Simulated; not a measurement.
# Ge2BaAl2, r2SCAN: a self-consistent calculation at fixed positions

Program: an electronic-structure code (development build), plane waves with its own PAW datasets. The cell matches entry 1532740 of the Crystallography Open Database, at 1.021 times its volume per atom.

## Input

Lengths are in Å, energies in eV and positions fractional. Keys for the starting density, mixing and convergence are left out.

```yaml
crystal:
  lattice:
    - [0.0, 4.214198, 0.0]
    - [4.214198, 0.0, 0.0]
    - [2.107099, 2.107099, -6.77348]
  atoms:
    - { symbol: Ge, position: [0.36237, 0.36237, 0.27526] }
    - { symbol: Ge, position: [0.63763, 0.63763, 0.72474] }
    - { symbol: Ba, position: [0.0, 0.0, 0.0] }
    - { symbol: Al, position: [0.75, 0.25, 0.5] }
    - { symbol: Al, position: [0.25, 0.75, 0.5] }
kpoints:
  mp_grid: { grid: [5, 5, 3], shift: [0.5, 0.5, 0.0] }
magnetization:
  spin_polarized: false
scf:
  occupations: { method: fermi_dirac }
  lower_state_search: "off"
hamiltonian:
  pseudopotentials: { kind: paw }
  xc: r2scan
basis:
  ecutwfc: 500
```

## Result

- Free energy: -15653.5025 eV per cell, -3130.7005 eV per atom (its zero depends on the PAW datasets)
- Energy extrapolated to zero smearing: -15653.4875 eV per cell
- Valence electrons: 44
- k-points at the start of the run: 24
- Spin: not polarised

Electrons near each atom are the smooth valence density's integral over a sphere (radii in Å: Ge 1.40, Ba 1.40, Al 1.40). The spheres may overlap, only waves up to 11 Å⁻¹ are summed, and the values aren't ionic charges.

| Atom | Electrons |
|---|---|
| Ge 1 | 13.15 |
| Ge 2 | 13.15 |
| Ba 3 | 7.31 |
| Al 4 | 2.13 |
| Al 5 | 2.13 |

Long-wave Fourier components of the smooth valence density, as the integral over the cell of the density times exp(-iG·r), in electrons:

| h k l | d, Å | Re | Im |
|---|---|---|---|
| 0 0 1 | 6.774 | -0.67 | 0.00 |
| 0 1 0 | 4.024 | -9.50 | 0.00 |
| 0 1 1 | 4.024 | -9.50 | 0.00 |
| 1 0 0 | 4.024 | -9.50 | 0.00 |
| 1 0 1 | 4.024 | -9.50 | 0.00 |
| 0 0 2 | 3.387 | -14.2 | 0.00 |
| 0 1 2 | 3.081 | 20.5 | 0.00 |
| 0 1 -1 | 3.081 | 20.4 | 0.00 |
| 1 0 2 | 3.081 | 20.5 | 0.00 |
| 1 0 -1 | 3.081 | 20.4 | 0.00 |
| 1 1 1 | 2.980 | 21.8 | 0.00 |
| 1 -1 0 | 2.980 | 21.8 | 0.00 |
| 1 1 0 | 2.728 | 0.47 | 0.00 |
| 1 1 2 | 2.728 | 0.47 | 0.00 |

This state isn't known to be the ground state.
